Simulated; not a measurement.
# Au8P12, PBE: a self-consistent calculation at fixed positions

Program: an electronic-structure code (development build), plane waves with its own PAW datasets. The cell is a slab in vacuum. It was generated, and needn't be a real material.

## Input

Lengths are in Å, energies in eV and positions fractional. Keys for the starting density, mixing and convergence are left out.

```yaml
crystal:
  lattice:
    - [5.826283, 0.0, 0.0]
    - [-2.936127, 7.417755, 0.0]
    - [0.0, 0.0, 23.76226283]
  atoms:
    - { symbol: Au, position: [0.125008, 0.81766, 0.47095132] }
    - { symbol: Au, position: [0.387418, 0.834173, 0.66161933] }
    - { symbol: Au, position: [0.308877, 0.230936, 0.47865281] }
    - { symbol: Au, position: [0.588989, 0.242923, 0.66464779] }
    - { symbol: Au, position: [0.102481, 0.507259, 0.38338307] }
    - { symbol: Au, position: [0.363206, 0.530464, 0.57996408] }
    - { symbol: Au, position: [0.587387, 0.533866, 0.39370662] }
    - { symbol: Au, position: [0.876454, 0.55577, 0.57209877] }
    - { symbol: P, position: [0.79889, 0.995056, 0.39115786] }
    - { symbol: P, position: [0.046113, 0.031432, 0.58392931] }
    - { symbol: P, position: [0.430715, 0.018593, 0.388572] }
    - { symbol: P, position: [0.669985, 0.027276, 0.56602647] }
    - { symbol: P, position: [0.993657, 0.265094, 0.4518981] }
    - { symbol: P, position: [0.192464, 0.283944, 0.62746725] }
    - { symbol: P, position: [0.485599, 0.228098, 0.33535222] }
    - { symbol: P, position: [0.732038, 0.263472, 0.51252701] }
    - { symbol: P, position: [0.250278, 0.766349, 0.3365569] }
    - { symbol: P, position: [0.448207, 0.768307, 0.51752768] }
    - { symbol: P, position: [0.712429, 0.749763, 0.45034314] }
    - { symbol: P, position: [0.973923, 0.770446, 0.62667167] }
kpoints:
  mp_grid: { grid: [4, 3, 1], shift: [0.0, 0.5, 0.0] }
magnetization:
  spin_polarized: false
scf:
  occupations: { method: fermi_dirac }
hamiltonian:
  pseudopotentials: { kind: paw }
  xc: pbe
basis:
  ecutwfc: 420
efield:
  axis: 3
  dipole_correction: true
```

## Result

- Free energy: -114255.5095 eV per cell, -5712.7755 eV per atom (its zero depends on the PAW datasets)
- Energy extrapolated to zero smearing: -114255.3364 eV per cell
- Valence electrons: 212
- k-points at the start of the run: 7
- Spin: not polarised

Electrons near each atom are the smooth valence density's integral over a sphere (radii in Å: Au 1.40, P 1.39). The spheres may overlap, only waves up to 11 Å⁻¹ are summed, and the values aren't ionic charges.

| Atom | Electrons |
|---|---|
| Au 1 | 17.98 |
| Au 2 | 17.71 |
| Au 3 | 18.11 |
| Au 4 | 17.63 |
| Au 5 | 17.96 |
| Au 6 | 18.09 |
| Au 7 | 18.00 |
| Au 8 | 18.07 |
| P 9 | 4.44 |
| P 10 | 4.79 |
| P 11 | 4.95 |
| P 12 | 4.71 |
| P 13 | 5.41 |
| P 14 | 4.83 |
| P 15 | 4.45 |
| P 16 | 4.89 |
| P 17 | 4.50 |
| P 18 | 4.91 |
| P 19 | 5.33 |
| P 20 | 5.13 |

Long-wave Fourier components of the smooth valence density, as the integral over the cell of the density times exp(-iG·r), in electrons:

| h k l | d, Å | Re | Im |
|---|---|---|---|
| 0 0 1 | 23.762 | -166 | 14.1 |
| 0 0 2 | 11.881 | 64.5 | -10.8 |
| 0 0 3 | 7.921 | 21.1 | -7.32 |
| 0 1 0 | 7.418 | -32.1 | 8.09 |
| 0 1 1 | 7.081 | 29.7 | 3.03 |
| 0 1 -1 | 7.081 | 26.2 | -18.3 |
| 0 1 2 | 6.292 | -15.1 | -4.08 |
| 0 1 -2 | 6.292 | -14.3 | 14.3 |
| 0 0 4 | 5.941 | -46.0 | 20.8 |
| 1 -1 0 | 5.429 | -15.1 | -22.2 |
| 1 0 0 | 5.417 | -20.5 | -27.4 |
| 0 1 3 | 5.414 | -10.7 | -5.31 |
| 0 1 -3 | 5.414 | -4.02 | 6.54 |
| 1 -1 1 | 5.292 | 7.24 | 3.03 |

This state isn't known to be the ground state.
